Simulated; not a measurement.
# C4B2N2, PBE: a self-consistent calculation at fixed positions

Program: an electronic-structure code (development build), plane waves with its own PAW datasets. The cell is a crystal's, with a point defect. It was generated, and needn't be a real material.

## Input

Lengths are in Å, energies in eV and positions fractional. Keys for the starting density, mixing and convergence are left out.

```yaml
crystal:
  lattice:
    - [3.634486, -0.026562, 0.053831]
    - [-0.026899, 3.614662, -0.022638]
    - [0.053818, -0.02235, 3.520637]
  atoms:
    - { symbol: C, position: [0.494904, 0.279845, 0.27848] }
    - { symbol: B, position: [0.472981, 0.713665, 0.777765] }
    - { symbol: B, position: [0.960011, 0.693816, 0.273542] }
    - { symbol: C, position: [0.005434, 0.234865, 0.838694] }
    - { symbol: "N", position: [0.224884, 0.035116, 0.00888] }
    - { symbol: "N", position: [0.699584, 0.979814, 0.450575] }
    - { symbol: C, position: [0.71563, 0.535289, 0.996314] }
    - { symbol: C, position: [0.218772, 0.452067, 0.514046] }
kpoints:
  mp_grid: { grid: [5, 5, 5], shift: [0.0, 0.5, 0.5] }
magnetization:
  spin_polarized: false
scf:
  occupations: { method: fermi_dirac }
  lower_state_search: "off"
hamiltonian:
  pseudopotentials: { kind: paw }
  xc: pbe
basis:
  ecutwfc: 420
```

## Result

- Free energy: -2078.9189 eV per cell, -259.8649 eV per atom (its zero depends on the PAW datasets)
- Energy extrapolated to zero smearing: -2078.9184 eV per cell
- Valence electrons: 32
- k-points at the start of the run: 63
- Spin: not polarised

Electrons near each atom are the smooth valence density's integral over a sphere (radii in Å: C 1.06, B 1.15, N 1.02). The spheres may overlap, only waves up to 11 Å⁻¹ are summed, and the values aren't ionic charges.

| Atom | Electrons |
|---|---|
| C 1 | 4.71 |
| B 2 | 4.24 |
| B 3 | 4.29 |
| C 4 | 4.83 |
| N 5 | 5.64 |
| N 6 | 5.30 |
| C 7 | 4.94 |
| C 8 | 4.80 |

Long-wave Fourier components of the smooth valence density, as the integral over the cell of the density times exp(-iG·r), in electrons:

| h k l | d, Å | Re | Im |
|---|---|---|---|
| 1 0 0 | 3.633 | -0.64 | -0.16 |
| 0 1 0 | 3.614 | 0.73 | -2.40 |
| 0 0 1 | 3.519 | 1.07 | -1.34 |
| 1 -1 0 | 2.581 | 2.26 | 0.41 |
| 1 0 1 | 2.566 | 2.69 | 0.00 |
| 1 1 0 | 2.544 | -2.18 | -0.69 |
| 0 1 -1 | 2.537 | 0.25 | 0.10 |
| 0 1 1 | 2.506 | 0.10 | -1.16 |
| 1 0 -1 | 2.491 | 0.17 | -2.94 |
| 1 -1 1 | 2.112 | -1.49 | -6.11 |
| 1 1 1 | 2.074 | 5.37 | -7.31 |
| 1 -1 -1 | 2.052 | 4.92 | -5.90 |
| 1 1 -1 | 2.050 | -2.30 | -8.60 |
| 2 0 0 | 1.817 | -2.43 | -2.13 |

This state isn't known to be the ground state.
